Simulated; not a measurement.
# Ba3Cd2Sb4, r2SCAN: a self-consistent calculation at fixed positions

Program: an electronic-structure code (development build), plane waves with its own PAW datasets. The cell is a slab in vacuum. It was generated, and needn't be a real material.

## Input

Lengths are in Å, energies in eV and positions fractional. Keys for the starting density, mixing and convergence are left out.

```yaml
crystal:
  lattice:
    - [9.046918, 0.0, 0.0]
    - [-2.448656, -9.051713, 0.0]
    - [0.0, 0.0, 20.04849996]
  atoms:
    - { symbol: Ba, position: [0.413091, 0.78611, 0.47131989] }
    - { symbol: Ba, position: [0.909281, 0.411637, 0.53264614] }
    - { symbol: Ba, position: [0.165078, 0.089086, 0.50384135] }
    - { symbol: Cd, position: [0.504794, 0.423835, 0.49803641] }
    - { symbol: Cd, position: [0.814248, 0.760607, 0.5105316] }
    - { symbol: Sb, position: [0.101044, 0.759766, 0.57602813] }
    - { symbol: Sb, position: [0.25378, 0.423536, 0.42397187] }
    - { symbol: Sb, position: [0.555611, 0.137352, 0.53318184] }
    - { symbol: Sb, position: [0.782622, 0.063274, 0.46991706] }
kpoints:
  mp_grid: { grid: [2, 2, 1], shift: [0.5, 0.0, 0.0] }
magnetization:
  spin_polarized: false
scf:
  occupations: { method: fermi_dirac }
  lower_state_search: "off"
hamiltonian:
  pseudopotentials: { kind: paw }
  xc: r2scan
efield:
  axis: 3
  dipole_correction: true
basis:
  ecutwfc: 500
```

## Result

- Free energy: -60428.4588 eV per cell, -6714.2732 eV per atom (its zero depends on the PAW datasets)
- Energy extrapolated to zero smearing: -60428.3360 eV per cell
- Valence electrons: 130
- k-points at the start of the run: 2
- Spin: not polarised

Electrons near each atom are the smooth valence density's integral over a sphere (radii in Å: Ba 1.40, Cd 1.40, Sb 1.40). The spheres may overlap, only waves up to 11 Å⁻¹ are summed, and the values aren't ionic charges.

| Atom | Electrons |
|---|---|
| Ba 1 | 7.34 |
| Ba 2 | 7.34 |
| Ba 3 | 7.36 |
| Cd 4 | 18.70 |
| Cd 5 | 18.64 |
| Sb 6 | 13.11 |
| Sb 7 | 13.09 |
| Sb 8 | 13.17 |
| Sb 9 | 13.16 |

Long-wave Fourier components of the smooth valence density, as its integral over the cell times exp(-iG·r), in electrons:

| h k l | d, Å | Re | Im |
|---|---|---|---|
| 0 0 1 | 20.049 | -123 | 1.82 |
| 0 0 2 | 10.024 | 106 | -3.41 |
| 0 1 0 | 9.052 | -3.38 | 1.03 |
| 1 0 0 | 8.733 | -6.63 | 6.99 |
| 0 1 1 | 8.250 | -4.99 | 3.98 |
| 0 1 -1 | 8.250 | 9.82 | -4.89 |
| 1 0 1 | 8.006 | 4.05 | -3.60 |
| 1 0 -1 | 8.006 | 11.3 | -14.6 |
| 1 -1 0 | 7.311 | 12.0 | -6.11 |
| 1 -1 1 | 6.868 | 3.44 | -1.60 |
| 1 -1 -1 | 6.868 | -28.7 | 14.2 |
| 0 1 2 | 6.718 | 12.4 | -8.26 |
| 0 1 -2 | 6.718 | -12.3 | 6.26 |
| 0 0 3 | 6.683 | -82.4 | 4.62 |

This state isn't known to be the ground state.
